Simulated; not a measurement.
# TiSe, r2SCAN with spin-orbit coupling: a self-consistent calculation at fixed positions

Program: an electronic-structure code (development build), plane waves with its own PAW datasets. The cell is a known structure type with other elements put in, then strained and with its atoms displaced. It was generated, and needn't be a real material.

## Input

Lengths are in Å, energies in eV and positions fractional. Keys for the starting density, mixing and convergence are left out.

```yaml
crystal:
  lattice:
    - [-0.082229, 2.635242, 2.647913]
    - [2.720924, -0.141189, 2.706873]
    - [2.717928, 2.691207, -0.138193]
  atoms:
    - { symbol: Ti, position: [0.031672, 0.048311, 0.971282] }
    - { symbol: Se, position: [0.469279, 0.501865, 0.531857] }
kpoints:
  mp_grid: { grid: [6, 6, 6], shift: [0.0, 0.5, 0.5] }
magnetization:
  noncollinear: true
  spin_orbit: true
scf:
  occupations: { method: fermi_dirac }
hamiltonian:
  pseudopotentials: { kind: paw_fr }
  xc: r2scan
basis:
  ecutwfc: 500
```

## Result

- Free energy: -7980.0966 eV per cell, -3990.0483 eV per atom (its zero depends on the PAW datasets)
- Energy extrapolated to zero smearing: -7980.0494 eV per cell
- Valence electrons: 28
- k-points at the start of the run: 108
- Spin: spinor wavefunctions, with every site's spin moment under 0.01 μB

Electrons near each atom are the smooth valence density's integral over a sphere (radii in Å: Ti 1.40, Se 1.40). The spheres may overlap, only waves up to 11 Å⁻¹ are summed, and the values aren't ionic charges.

| Atom | Electrons |
|---|---|
| Ti 1 | 10.68 |
| Se 2 | 15.24 |

Long-wave Fourier components of the smooth valence density, as its integral over the cell times exp(-iG·r), in electrons:

| h k l | d, Å | Re | Im |
|---|---|---|---|
| 0 1 0 | 3.249 | -4.13 | -2.22 |
| 0 0 1 | 3.244 | -3.67 | 3.73 |
| 1 0 0 | 3.156 | -3.67 | -3.71 |
| 1 1 1 | 3.032 | -4.06 | -2.15 |
| 0 1 1 | 2.759 | 16.8 | -2.99 |
| 1 1 0 | 2.740 | 15.9 | -1.43 |
| 1 0 1 | 2.728 | 16.9 | -0.19 |
| 0 1 -1 | 2.007 | 12.0 | -0.80 |
| 1 0 -1 | 1.974 | 11.5 | 1.17 |
| 1 -1 0 | 1.972 | 12.3 | 2.06 |
| 1 2 1 | 1.915 | 11.1 | -2.91 |
| 1 1 2 | 1.909 | 11.8 | -2.26 |
| 2 1 1 | 1.867 | 11.0 | -0.95 |
| 1 1 -1 | 1.696 | -2.99 | -4.77 |

A later search on this cell and these settings reached a state 123 meV per atom lower, so the state above isn't the ground state.
